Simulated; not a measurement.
# NbFeSb, r2SCAN: a self-consistent calculation at fixed positions

Program: an electronic-structure code (development build), plane waves with its own PAW datasets. The cell is a known structure type with other elements put in, at an estimated volume. It was generated, and needn't be a real material.

## Input

Lengths are in Å, energies in eV and positions fractional. Keys for the starting density, mixing and convergence are left out.

```yaml
crystal:
  lattice:
    - [0.0, 2.81577, 2.81577]
    - [2.81577, 0.0, 2.81577]
    - [2.81577, 2.81577, 0.0]
  atoms:
    - { symbol: Nb, position: [0.75, 0.75, 0.75] }
    - { symbol: Fe, position: [0.25, 0.25, 0.25] }
    - { symbol: Sb, position: [0.0, 0.0, 0.0] }
kpoints:
  mp_grid: { grid: [6, 6, 6], shift: [0.0, 0.0, 0.0] }
magnetization:
  spin_polarized: false
scf:
  occupations: { method: gaussian, width: 0.0349 }
  lower_state_search: "off"
hamiltonian:
  pseudopotentials: { kind: paw }
  xc: r2scan
basis:
  ecutwfc: 500
```

## Result

- Free energy: -15543.9868 eV per cell, -5181.3289 eV per atom (its zero depends on the PAW datasets)
- Energy extrapolated to zero smearing: -15543.9839 eV per cell
- Valence electrons: 44
- k-points at the start of the run: 16
- Spin: not polarised

Electrons near each atom are the smooth valence density's integral over a sphere (radii in Å: Nb 1.40, Fe 1.40, Sb 1.40). The spheres may overlap, only waves up to 11 Å⁻¹ are summed, and the values aren't ionic charges.

| Atom | Electrons |
|---|---|
| Nb 1 | 12.05 |
| Fe 2 | 16.40 |
| Sb 3 | 14.29 |

Long-wave Fourier components of the smooth valence density, as its integral over the cell times exp(-iG·r), in electrons:

| h k l | d, Å | Re | Im |
|---|---|---|---|
| 0 0 1 | 3.251 | 9.47 | -4.63 |
| 0 1 0 | 3.251 | 9.47 | -4.63 |
| 1 0 0 | 3.251 | 9.47 | -4.63 |
| 1 1 1 | 3.251 | 9.47 | 4.63 |
| 0 1 1 | 2.816 | -9.00 | 0.00 |
| 1 0 1 | 2.816 | -9.00 | 0.00 |
| 1 1 0 | 2.816 | -9.00 | 0.00 |
| 0 1 -1 | 1.991 | 17.8 | 0.00 |
| 1 0 -1 | 1.991 | 17.8 | 0.00 |
| 1 1 2 | 1.991 | 17.8 | 0.00 |
| 1 2 1 | 1.991 | 17.8 | 0.00 |
| 1 -1 0 | 1.991 | 17.8 | 0.00 |
| 2 1 1 | 1.991 | 17.8 | 0.00 |
| 0 1 2 | 1.698 | 4.64 | 4.40 |

This state isn't known to be the ground state.
